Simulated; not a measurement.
# Pb2Sr2Br2, PBE: a self-consistent calculation at fixed positions

Program: an electronic-structure code (development build), plane waves with its own PAW datasets. The cell is a known structure type with other elements put in, then strained and with its atoms displaced. It was generated, and needn't be a real material.

## Input

Lengths are in Å, energies in eV and positions fractional. Keys for the starting density, mixing and convergence are left out.

```yaml
crystal:
  lattice:
    - [4.436194, -0.156699, -0.020409]
    - [-0.156699, 4.667928, 0.075072]
    - [-0.037058, 0.136315, 8.62076]
  atoms:
    - { symbol: Pb, position: [0.998889, 0.498351, 0.193721] }
    - { symbol: Pb, position: [0.491003, 0.997208, 0.799812] }
    - { symbol: Sr, position: [0.002258, 0.996419, 0.998402] }
    - { symbol: Sr, position: [0.500228, 0.49576, 0.002668] }
    - { symbol: Br, position: [0.012004, 0.500432, 0.648025] }
    - { symbol: Br, position: [0.502214, 0.987364, 0.348859] }
kpoints:
  mp_grid: { grid: [4, 4, 2], shift: [0.5, 0.5, 0.0] }
magnetization:
  spin_polarized: false
scf:
  occupations: { method: gaussian, width: 0.0153 }
  lower_state_search: "off"
hamiltonian:
  pseudopotentials: { kind: paw }
  xc: pbe
basis:
  ecutwfc: 420
```

## Result

- Free energy: -36463.0824 eV per cell, -6077.1804 eV per atom (its zero depends on the PAW datasets)
- Energy extrapolated to zero smearing: -36463.0819 eV per cell
- Valence electrons: 62
- k-points at the start of the run: 16
- Spin: not polarised

Electrons near each atom are the smooth valence density's integral over a sphere (radii in Å: Pb 1.40, Sr 1.40, Br 1.40). The spheres may overlap, only waves up to 11 Å⁻¹ are summed, and the values aren't ionic charges.

| Atom | Electrons |
|---|---|
| Pb 1 | 12.23 |
| Pb 2 | 12.20 |
| Sr 3 | 8.47 |
| Sr 4 | 8.47 |
| Br 5 | 5.94 |
| Br 6 | 5.94 |

Long-wave Fourier components of the smooth valence density, as its integral over the cell times exp(-iG·r), in electrons:

| h k l | d, Å | Re | Im |
|---|---|---|---|
| 0 0 1 | 8.617 | 18.6 | 0.03 |
| 0 1 0 | 4.658 | -0.02 | 0.47 |
| 1 0 0 | 4.428 | 0.01 | -0.87 |
| 0 0 2 | 4.309 | -5.25 | -0.78 |
| 0 1 1 | 4.152 | -0.28 | 11.2 |
| 0 1 -1 | 4.045 | -0.31 | -11.5 |
| 1 0 -1 | 3.950 | -0.57 | 10.8 |
| 1 0 1 | 3.927 | 1.19 | -10.9 |
| 1 -1 0 | 3.325 | -12.8 | -0.07 |
| 0 1 2 | 3.214 | -0.89 | 16.2 |
| 1 -1 -1 | 3.132 | 7.67 | -0.58 |
| 0 1 -2 | 3.115 | -0.15 | -16.0 |
| 1 1 0 | 3.105 | -12.1 | -0.51 |
| 1 0 -2 | 3.099 | 0.45 | 15.4 |

This state isn't known to be the ground state.
